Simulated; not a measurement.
# Ru5Tm, PBE +U: a self-consistent calculation at fixed positions

Program: an electronic-structure code (development build), plane waves with its own PAW datasets. The cell is a known structure type with other elements put in, at an estimated volume. It was generated, and needn't be a real material.

## Input

Lengths are in Å, energies in eV and positions fractional. Keys for the starting density, mixing and convergence are left out.

```yaml
crystal:
  lattice:
    - [5.10128589, 0.0, 0.0]
    - [-2.55064344, 4.41784685, 0.0]
    - [0.0, 0.0, 4.26082943]
  atoms:
    - { symbol: Ru, position: [0.3333, 0.6667, 0.0], spin: 2.0 }
    - { symbol: Ru, position: [0.6666, 0.3333, 0.0], spin: 2.0 }
    - { symbol: Tm, position: [0.0, 0.0, 0.0], spin: 2.0 }
    - { symbol: Ru, position: [0.5, 0.0, 0.5], spin: 2.0 }
    - { symbol: Ru, position: [0.5, 0.5, 0.5], spin: 2.0 }
    - { symbol: Ru, position: [0.0, 0.5, 0.5], spin: 2.0 }
kpoints:
  mp_grid: { grid: [4, 4, 4], shift: [0.0, 0.0, 0.5] }
magnetization:
  spin_polarized: true
scf:
  occupations: { method: cold, width: 0.0548 }
  lower_state_search: full
hamiltonian:
  pseudopotentials: { kind: paw }
  xc: pbe
  hubbard:
    projectors: all-electron-ortho-atomic
    sites:
      - { species: Ru, l: d, u_eff: 2.85 }
      - { species: Tm, l: f, u_eff: 6.49 }
basis:
  ecutwfc: 420
```

## Result

- Free energy: -42289.2702 eV per cell, -7048.2117 eV per atom (its zero depends on the PAW datasets)
- Energy extrapolated to zero smearing: -42289.2703 eV per cell
- Valence electrons: 103
- k-points at the start of the run: 32 (the crystal's symmetry wasn't imposed)
- Spin: collinear
- Total spin moment of the cell: about 3.3 μB

Electrons near each atom are the smooth valence density's integral over a sphere (radii in Å: Ru 1.40, Tm 1.40). The spheres may overlap, only waves up to 11 Å⁻¹ are summed, and the values aren't ionic charges. The spin moments are the program's own, from other spheres that don't overlap.

| Atom | Electrons | Spin moment, μB |
|---|---|---|
| Ru 1 | 15.43 | 1.30 |
| Ru 2 | 15.43 | 1.30 |
| Tm 3 | 20.76 | -2.06 |
| Ru 4 | 15.54 | 0.85 |
| Ru 5 | 15.54 | 0.85 |
| Ru 6 | 15.54 | 0.85 |

Long-wave Fourier components of the smooth valence density, as its integral over the cell times exp(-iG·r), in electrons:

| h k l | d, Å | Re | Im |
|---|---|---|---|
| 0 1 0 | 4.418 | -6.37 | 0.00 |
| 1 -1 0 | 4.418 | -6.38 | 0.00 |
| 1 0 0 | 4.418 | -6.38 | 0.00 |
| 0 0 1 | 4.261 | 6.18 | 0.00 |
| 0 1 1 | 3.067 | 15.7 | 0.00 |
| 0 1 -1 | 3.067 | 15.7 | 0.00 |
| 1 -1 1 | 3.067 | 15.7 | 0.00 |
| 1 -1 -1 | 3.067 | 15.7 | 0.00 |
| 1 0 1 | 3.067 | 15.7 | 0.00 |
| 1 0 -1 | 3.067 | 15.7 | 0.00 |
| 1 -2 0 | 2.551 | 22.0 | 0.01 |
| 1 1 0 | 2.551 | 22.0 | 0.01 |
| 2 -1 0 | 2.551 | 22.0 | 0.01 |
| 0 2 0 | 2.209 | 26.0 | 0.00 |

This state isn't known to be the ground state. An open f shell has many self-consistent states, and a run often ends in a higher one.
